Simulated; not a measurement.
# Pb3La, r2SCAN: a self-consistent calculation at fixed positions

Program: an electronic-structure code (development build), plane waves with its own PAW datasets. The cell is strained, with displaced atoms. It was generated, and needn't be a real material.

## Input

Lengths are in Å, energies in eV and positions fractional. Keys for the starting density, mixing and convergence are left out.

```yaml
crystal:
  lattice:
    - [5.020358, -0.044587, -0.037131]
    - [-0.044587, 5.033028, 0.023578]
    - [-0.037131, 0.023578, 5.049958]
  atoms:
    - { symbol: Pb, position: [0.027003, 0.555268, 0.509108] }
    - { symbol: Pb, position: [0.513432, 0.953362, 0.467962] }
    - { symbol: Pb, position: [0.470632, 0.553132, 0.041165] }
    - { symbol: La, position: [0.045011, 0.976747, 0.010437] }
kpoints:
  mp_grid: { grid: [4, 4, 4], shift: [0.0, 0.0, 0.5] }
magnetization:
  spin_polarized: false
scf:
  occupations: { method: cold, width: 0.0181 }
  lower_state_search: "off"
hamiltonian:
  pseudopotentials: { kind: paw }
  xc: r2scan
basis:
  ecutwfc: 500
```

## Result

- Free energy: -42028.4854 eV per cell, -10507.1214 eV per atom (its zero depends on the PAW datasets)
- Energy extrapolated to zero smearing: -42028.4853 eV per cell
- Valence electrons: 53
- k-points at the start of the run: 32
- Spin: not polarised

Electrons near each atom are the smooth valence density's integral over a sphere (radii in Å: Pb 1.40, La 1.40). The spheres may overlap, only waves up to 11 Å⁻¹ are summed, and the values aren't ionic charges.

| Atom | Electrons |
|---|---|
| Pb 1 | 12.07 |
| Pb 2 | 12.10 |
| Pb 3 | 12.12 |
| La 4 | 8.20 |

Long-wave Fourier components of the smooth valence density, as its integral over the cell times exp(-iG·r), in electrons:

| h k l | d, Å | Re | Im |
|---|---|---|---|
| 0 0 1 | 5.049 | -3.78 | -4.85 |
| 0 1 0 | 5.032 | -2.95 | 11.5 |
| 1 0 0 | 5.019 | -3.89 | -4.96 |
| 1 0 -1 | 3.586 | -3.33 | -6.41 |
| 1 -1 0 | 3.586 | -4.70 | 3.84 |
| 0 1 1 | 3.581 | -1.97 | -2.28 |
| 0 1 -1 | 3.548 | -4.20 | -1.50 |
| 1 0 1 | 3.534 | -3.90 | 1.87 |
| 1 1 0 | 3.523 | -2.54 | 0.56 |
| 1 -1 -1 | 2.947 | 22.1 | 1.47 |
| 1 -1 1 | 2.900 | 24.4 | -0.33 |
| 1 1 -1 | 2.894 | 24.5 | -2.63 |
| 1 1 1 | 2.884 | 22.8 | -4.62 |
| 0 0 2 | 2.525 | 19.7 | -1.77 |

This state isn't known to be the ground state.
